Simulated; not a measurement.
# Br4Hf2, revPBE: a self-consistent calculation at fixed positions

Program: an electronic-structure code (development build), plane waves with its own PAW datasets. The cell is a known structure type with other elements put in, then strained and with its atoms displaced. It was generated, and needn't be a real material.

## Input

Lengths are in Å, energies in eV and positions fractional. Keys for the starting density, mixing and convergence are left out.

```yaml
crystal:
  lattice:
    - [4.340592, 0.015554, -0.031232]
    - [2.139438, -8.62689, -0.102644]
    - [0.030968, -0.043496, -4.26482]
  atoms:
    - { symbol: Br, position: [0.519934, 0.099628, 0.755762] }
    - { symbol: Br, position: [0.595943, 0.854656, 0.196882] }
    - { symbol: Hf, position: [0.051303, 0.805413, 0.662208] }
    - { symbol: Hf, position: [0.887875, 0.234339, 0.183258] }
    - { symbol: Br, position: [0.752471, 0.514182, 0.724848] }
    - { symbol: Br, position: [0.273639, 0.485075, 0.30465] }
kpoints:
  mp_grid: { grid: [4, 2, 4], shift: [0.0, 0.5, 0.0] }
magnetization:
  spin_polarized: false
scf:
  occupations: { method: fermi_dirac }
  lower_state_search: "off"
hamiltonian:
  pseudopotentials: { kind: paw }
  xc: revpbe
basis:
  ecutwfc: 420
```

## Result

- Free energy: -42609.2592 eV per cell, -7101.5432 eV per atom (its zero depends on the PAW datasets)
- Energy extrapolated to zero smearing: -42609.1548 eV per cell
- Valence electrons: 80
- k-points at the start of the run: 16
- Spin: not polarised

Electrons near each atom are the smooth valence density's integral over a sphere (radii in Å: Br 1.40, Hf 1.40). The spheres may overlap, only waves up to 11 Å⁻¹ are summed, and the values aren't ionic charges.

| Atom | Electrons |
|---|---|
| Br 1 | 6.06 |
| Br 2 | 6.12 |
| Hf 3 | 23.58 |
| Hf 4 | 23.51 |
| Br 5 | 6.10 |
| Br 6 | 6.10 |

Long-wave Fourier components of the smooth valence density, as its integral over the cell times exp(-iG·r), in electrons:

| h k l | d, Å | Re | Im |
|---|---|---|---|
| 0 1 0 | 8.633 | 7.06 | -0.09 |
| 0 2 0 | 4.317 | -26.8 | 9.38 |
| 0 0 1 | 4.264 | -3.02 | -0.85 |
| 1 0 0 | 4.217 | 26.6 | 9.98 |
| 1 1 0 | 4.202 | 19.9 | 3.54 |
| 0 1 1 | 3.854 | -28.9 | -12.0 |
| 0 1 -1 | 3.792 | 28.9 | -21.2 |
| 1 -1 0 | 3.478 | -12.2 | -1.62 |
| 1 2 0 | 3.453 | -22.3 | 1.24 |
| 0 2 1 | 3.065 | -7.67 | -0.66 |
| 1 1 1 | 3.022 | -21.3 | -15.0 |
| 1 0 1 | 3.012 | 6.52 | 10.3 |
| 0 2 -1 | 3.003 | 4.68 | -12.4 |
| 1 0 -1 | 2.985 | -14.5 | 6.64 |

This state isn't known to be the ground state.
